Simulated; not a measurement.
# AsBe, PBE: a self-consistent calculation at fixed positions

Program: an electronic-structure code (development build), plane waves with its own PAW datasets. The cell is a known structure type with other elements put in, then strained and with its atoms displaced. It was generated, and needn't be a real material.

## Input

Lengths are in Å, energies in eV and positions fractional. Keys for the starting density, mixing and convergence are left out.

```yaml
crystal:
  lattice:
    - [-0.021771, 2.323305, 2.448164]
    - [2.430235, -0.029776, 2.456169]
    - [2.372638, 2.273712, 0.027822]
  atoms:
    - { symbol: As, position: [0.054087, 0.973089, 0.933723] }
    - { symbol: Be, position: [0.54111, 0.488524, 0.526994] }
kpoints:
  mp_grid: { grid: [6, 6, 7], shift: [0.0, 0.5, 0.0] }
magnetization:
  spin_polarized: false
scf:
  occupations: { method: fermi_dirac }
  lower_state_search: "off"
hamiltonian:
  pseudopotentials: { kind: paw }
  xc: pbe
basis:
  ecutwfc: 420
```

## Result

- Free energy: -4948.2699 eV per cell, -2474.1349 eV per atom (its zero depends on the PAW datasets)
- Energy extrapolated to zero smearing: -4948.2576 eV per cell
- Valence electrons: 17
- k-points at the start of the run: 126
- Spin: not polarised

Electrons near each atom are the smooth valence density's integral over a sphere (radii in Å: As 1.40, Be 1.31). The spheres may overlap, only waves up to 11 Å⁻¹ are summed, and the values aren't ionic charges.

| Atom | Electrons |
|---|---|
| As 1 | 14.23 |
| Be 2 | 2.16 |

Long-wave Fourier components of the smooth valence density, as its integral over the cell times exp(-iG·r), in electrons:

| h k l | d, Å | Re | Im |
|---|---|---|---|
| 0 1 0 | 2.792 | 8.99 | 1.59 |
| 1 0 0 | 2.781 | 8.57 | -3.07 |
| 1 1 1 | 2.744 | 8.79 | 2.52 |
| 0 0 1 | 2.703 | 8.15 | 3.92 |
| 1 1 0 | 2.438 | 8.71 | -1.51 |
| 0 1 1 | 2.411 | 7.31 | 4.62 |
| 1 0 1 | 2.312 | 8.29 | 0.52 |
| 1 2 1 | 1.727 | 5.51 | 2.44 |
| 1 0 -1 | 1.702 | 4.30 | -4.07 |
| 1 -1 0 | 1.698 | 5.07 | -2.84 |
| 2 1 1 | 1.685 | 5.81 | -0.53 |
| 0 1 -1 | 1.671 | 5.59 | -1.43 |
| 1 1 2 | 1.641 | 4.43 | 3.52 |
| 0 2 1 | 1.468 | 3.68 | 3.34 |

This state isn't known to be the ground state.
